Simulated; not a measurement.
# Si2ThOs2, PBE0: a self-consistent calculation at fixed positions

Program: an electronic-structure code (development build), plane waves with its own PAW datasets. The cell is a known structure type with other elements put in, at an estimated volume. It was generated, and needn't be a real material.

## Input

Lengths are in Å, energies in eV and positions fractional. Keys for the starting density, mixing and convergence are left out.

```yaml
crystal:
  lattice:
    - [0.0, 4.261892, 0.0]
    - [4.261892, 0.0, 0.0]
    - [2.130946, 2.130946, -4.972207]
  atoms:
    - { symbol: Si, position: [0.375, 0.375, 0.25] }
    - { symbol: Si, position: [0.625, 0.625, 0.75] }
    - { symbol: Th, position: [0.0, 0.0, 0.0] }
    - { symbol: Os, position: [0.75, 0.25, 0.5] }
    - { symbol: Os, position: [0.25, 0.75, 0.5] }
kpoints:
  mp_grid: { grid: [3, 3, 2], shift: [0, 0, 0] }
magnetization:
  spin_polarized: false
scf:
  occupations: { method: fermi_dirac, width: 0.0559 }
hamiltonian:
  pseudopotentials: { kind: paw }
  xc: pbe0
basis:
  ecutwfc: 420
```

## Result

The hybrid ran on the mesh above. Its free energy and density were then corrected to a 5×5×4 mesh, by adding the change that a PBE run showed between the two meshes.

- Free energy: -37276.0055 eV per cell, -7455.2011 eV per atom (its zero depends on the PAW datasets)
- Valence electrons: 52
- k-points at the start of the run: 8
- Spin: not polarised

Electrons near each atom are the smooth valence density's integral over a sphere (radii in Å: Si 1.40, Th 1.40, Os 1.40). The spheres may overlap, only waves up to 11 Å⁻¹ are summed, and the values aren't ionic charges.

| Atom | Electrons |
|---|---|
| Si 1 | 3.89 |
| Si 2 | 3.89 |
| Th 3 | 8.42 |
| Os 4 | 15.01 |
| Os 5 | 15.01 |

Long-wave Fourier components of the smooth valence density, as its integral over the cell times exp(-iG·r), in electrons:

| h k l | d, Å | Re | Im |
|---|---|---|---|
| 0 0 1 | 4.972 | -18.3 | 0.00 |
| 0 1 0 | 3.917 | 3.19 | 0.00 |
| 0 1 1 | 3.917 | 3.19 | 0.00 |
| 1 0 0 | 3.917 | 3.19 | 0.00 |
| 1 0 1 | 3.917 | 3.19 | 0.00 |
| 1 1 1 | 3.014 | -12.4 | 0.00 |
| 1 -1 0 | 3.014 | -12.4 | 0.00 |
| 0 1 2 | 2.616 | 3.62 | 0.00 |
| 0 1 -1 | 2.616 | 3.63 | 0.00 |
| 1 0 2 | 2.616 | 3.62 | 0.00 |
| 1 0 -1 | 2.616 | 3.63 | 0.00 |
| 1 1 0 | 2.577 | 17.7 | 0.00 |
| 1 1 2 | 2.577 | 17.7 | 0.00 |
| 1 -1 1 | 2.577 | 17.7 | 0.00 |

This state isn't known to be the ground state.
